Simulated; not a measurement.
# FeAlF5, r2SCAN: a self-consistent calculation at fixed positions

Program: an electronic-structure code (development build), plane waves with its own PAW datasets. The cell is strained, with displaced atoms. It was generated, and needn't be a real material.

## Input

Lengths are in Å, energies in eV and positions fractional. Keys for the starting density, mixing and convergence are left out.

```yaml
crystal:
  lattice:
    - [-0.037411, -0.020593, 3.656028]
    - [3.766551, -3.282321, 1.806905]
    - [3.754331, 3.222881, -1.885031]
  atoms:
    - { symbol: Fe, position: [0.993658, 0.020994, 0.023858] }
    - { symbol: Al, position: [0.010621, 0.508, 0.490169] }
    - { symbol: F, position: [0.005713, 0.742184, 0.724606] }
    - { symbol: F, position: [0.020629, 0.25859, 0.260429] }
    - { symbol: F, position: [0.460945, 0.517073, 0.47228] }
    - { symbol: F, position: [0.726884, 0.784869, 0.201679] }
    - { symbol: F, position: [0.331427, 0.21647, 0.774674] }
kpoints:
  mp_grid: { grid: [6, 4, 4], shift: [0.0, 0.0, 0.5] }
magnetization:
  spin_polarized: true
scf:
  occupations: { method: fermi_dirac }
hamiltonian:
  pseudopotentials: { kind: paw }
  xc: r2scan
basis:
  ecutwfc: 500
```

## Result

- Free energy: -9082.2954 eV per cell, -1297.4708 eV per atom (its zero depends on the PAW datasets)
- Energy extrapolated to zero smearing: -9082.2951 eV per cell
- Valence electrons: 54
- k-points at the start of the run: 48
- Spin: collinear
- Total spin moment of the cell: about 4.0 μB

Electrons near each atom are the smooth valence density's integral over a sphere (radii in Å: Fe 1.40, Al 1.40, F 0.96). The spheres may overlap, only waves up to 11 Å⁻¹ are summed, and the values aren't ionic charges. The spin moments are the program's own, from other spheres that don't overlap.

| Atom | Electrons | Spin moment, μB |
|---|---|---|
| Fe 1 | 15.28 | 3.23 |
| Al 2 | 4.58 | 0.00 |
| F 3 | 6.79 | 0.02 |
| F 4 | 6.85 | 0.08 |
| F 5 | 6.85 | 0.00 |
| F 6 | 6.78 | 0.04 |
| F 7 | 6.77 | 0.04 |

Long-wave Fourier components of the smooth valence density, as its integral over the cell times exp(-iG·r), in electrons:

| h k l | d, Å | Re | Im |
|---|---|---|---|
| 0 1 0 | 4.949 | 7.77 | -0.97 |
| 0 0 1 | 4.872 | 7.17 | -3.00 |
| 0 1 1 | 3.760 | 18.9 | -2.78 |
| 1 0 -1 | 3.314 | 4.95 | 5.78 |
| 1 1 0 | 3.261 | 4.52 | 2.08 |
| 0 1 -1 | 3.242 | 18.7 | -1.20 |
| 1 1 -1 | 3.200 | 16.4 | -0.41 |
| 1 0 0 | 3.169 | 14.1 | -1.26 |
| 0 2 0 | 2.474 | -4.02 | -3.59 |
| 1 -1 -1 | 2.454 | -7.65 | 4.29 |
| 1 0 -2 | 2.449 | -5.88 | 5.91 |
| 0 0 2 | 2.436 | -3.79 | -3.48 |
| 1 2 0 | 2.424 | -5.44 | -1.46 |
| 1 1 1 | 2.393 | -7.35 | -3.21 |

This state isn't known to be the ground state.
